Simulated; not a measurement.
# Si2Tl2Nd, r2SCAN +U: a self-consistent calculation at fixed positions

Program: an electronic-structure code (development build), plane waves with its own PAW datasets. The cell is a known structure type with other elements put in, then strained and with its atoms displaced. It was generated, and needn't be a real material.

## Input

Lengths are in Å, energies in eV and positions fractional. Keys for the starting density, mixing and convergence are left out.

```yaml
crystal:
  lattice:
    - [0.057518, 4.444492, 0.009501]
    - [4.446199, 0.057518, -0.023138]
    - [2.28122, 2.238949, -5.700929]
  atoms:
    - { symbol: Si, position: [0.472276, 0.372249, 0.217931] }
    - { symbol: Si, position: [0.528939, 0.636469, 0.748628] }
    - { symbol: Tl, position: [0.795045, 0.191436, 0.517725] }
    - { symbol: Tl, position: [0.228553, 0.633398, 0.543553] }
    - { symbol: Nd, position: [0.935935, 0.047151, 0.996074], spin: 3.0 }
kpoints:
  mp_grid: { grid: [4, 4, 3], shift: [0.0, 0.0, 0.0] }
magnetization:
  spin_polarized: true
scf:
  occupations: { method: tetrahedron }
hamiltonian:
  pseudopotentials: { kind: paw }
  xc: r2scan
  hubbard:
    projectors: all-electron-ortho-atomic
    sites: [{ species: Nd, l: f, u_eff: 2.36 }]
basis:
  ecutwfc: 500
```

## Result

- Free energy: -31537.3977 eV per cell, -6307.4795 eV per atom (its zero depends on the PAW datasets)
- Valence electrons: 48
- k-points at the start of the run: 26
- Spin: collinear
- Total spin moment of the cell: about 3.9 μB

Electrons near each atom are the smooth valence density's integral over a sphere (radii in Å: Si 1.40, Tl 1.40, Nd 1.40). The spheres may overlap, only waves up to 11 Å⁻¹ are summed, and the values aren't ionic charges. The spin moments are the program's own, from other spheres that don't overlap.

| Atom | Electrons | Spin moment, μB |
|---|---|---|
| Si 1 | 3.25 | 0.02 |
| Si 2 | 3.67 | 0.01 |
| Tl 3 | 11.59 | 0.01 |
| Tl 4 | 11.72 | 0.01 |
| Nd 5 | 11.64 | 3.54 |

Eigenvalues of the Hubbard occupation matrices (spin up; spin down):

- Nd 5 4f: 0.00 0.01 0.01 0.62 0.98 0.99 0.99; 0.00 0.00 0.00 0.00 0.00 0.00 0.01

Long-wave Fourier components of the smooth valence density, as its integral over the cell times exp(-iG·r), in electrons:

| h k l | d, Å | Re | Im |
|---|---|---|---|
| 0 0 1 | 5.694 | -9.33 | 4.39 |
| 0 1 1 | 4.155 | 7.09 | -2.09 |
| 1 0 0 | 4.146 | 7.97 | 3.36 |
| 1 0 1 | 4.133 | 4.86 | 4.31 |
| 0 1 0 | 4.126 | 3.03 | -4.35 |
| 1 1 1 | 3.184 | -4.17 | -2.80 |
| 1 -1 0 | 3.103 | -4.59 | 12.9 |
| 0 1 2 | 2.902 | 6.88 | -1.40 |
| 1 0 -1 | 2.893 | 2.23 | 1.82 |
| 1 0 2 | 2.880 | 8.02 | 2.90 |
| 0 1 -1 | 2.872 | 9.72 | 0.19 |
| 0 0 2 | 2.847 | 16.3 | -4.98 |
| 1 1 2 | 2.784 | 17.7 | 1.97 |
| 1 1 0 | 2.774 | 17.2 | 5.89 |

This state isn't known to be the ground state. An open f shell has many self-consistent states, and a run often ends in a higher one.
